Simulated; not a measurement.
# Pr2O6Ce2, r2SCAN: a self-consistent calculation at fixed positions

Program: an electronic-structure code (development build), plane waves with its own PAW datasets. The cell is a known structure type with other elements put in, then strained and with its atoms displaced. It was generated, and needn't be a real material.

## Input

Lengths are in Å, energies in eV and positions fractional. Keys for the starting density, mixing and convergence are left out.

```yaml
crystal:
  lattice:
    - [6.119912, -0.042095, -0.199385]
    - [3.013279, 5.321433, -0.184542]
    - [2.874614, 1.675541, 5.175007]
  atoms:
    - { symbol: Pr, position: [0.245354, 0.249634, 0.245145] }
    - { symbol: Pr, position: [0.747737, 0.746196, 0.729404] }
    - { symbol: O, position: [0.795259, 0.710578, 0.254494] }
    - { symbol: O, position: [0.239916, 0.807621, 0.695772] }
    - { symbol: O, position: [0.705307, 0.248346, 0.805283] }
    - { symbol: O, position: [0.192564, 0.326476, 0.715716] }
    - { symbol: O, position: [0.729681, 0.220717, 0.299114] }
    - { symbol: O, position: [0.322204, 0.758506, 0.198662] }
    - { symbol: Ce, position: [0.001244, 0.980296, 0.013455] }
    - { symbol: Ce, position: [0.490667, 0.497397, 0.492568] }
kpoints:
  mp_grid: { grid: [4, 4, 4], shift: [0.0, 0.5, 0.0] }
magnetization:
  spin_polarized: false
scf:
  occupations: { method: fermi_dirac }
  lower_state_search: standard
hamiltonian:
  pseudopotentials: { kind: paw }
  xc: r2scan
total_charge: 1
basis:
  ecutwfc: 500
```

## Result

- Free energy: -30512.6868 eV per cell, -3051.2687 eV per atom (its zero depends on the PAW datasets)
- Energy extrapolated to zero smearing: -30512.2571 eV per cell
- Valence electrons: 85
- k-points at the start of the run: 32
- Spin: not polarised

Electrons near each atom are the smooth valence density's integral over a sphere (radii in Å: Pr 1.40, O 0.95, Ce 1.40). The spheres may overlap, only waves up to 11 Å⁻¹ are summed, and the values aren't ionic charges.

| Atom | Electrons |
|---|---|
| Pr 1 | 10.14 |
| Pr 2 | 10.14 |
| O 3 | 5.65 |
| O 4 | 5.65 |
| O 5 | 5.63 |
| O 6 | 5.63 |
| O 7 | 5.70 |
| O 8 | 5.71 |
| Ce 9 | 9.51 |
| Ce 10 | 9.71 |

Long-wave Fourier components of the smooth valence density, as its integral over the cell times exp(-iG·r), in electrons:

| h k l | d, Å | Re | Im |
|---|---|---|---|
| 0 0 1 | 5.293 | -2.24 | -1.34 |
| 1 0 0 | 5.127 | -0.68 | -0.08 |
| 0 1 0 | 5.112 | -0.88 | 1.03 |
| 1 1 1 | 4.893 | 0.97 | -0.47 |
| 1 1 0 | 4.540 | 7.62 | 0.68 |
| 0 1 1 | 4.366 | 8.29 | -0.61 |
| 1 0 1 | 4.352 | 7.34 | 1.95 |
| 1 0 -1 | 3.250 | 11.6 | -0.99 |
| 0 1 -1 | 3.236 | 13.2 | 1.12 |
| 1 -1 0 | 3.099 | 10.7 | -0.33 |
| 1 1 2 | 3.065 | 12.2 | 4.63 |
| 2 1 1 | 3.055 | 13.3 | 4.91 |
| 1 2 1 | 3.053 | 12.1 | 3.06 |
| 1 1 -1 | 2.810 | 2.49 | -0.08 |

This state isn't known to be the ground state.
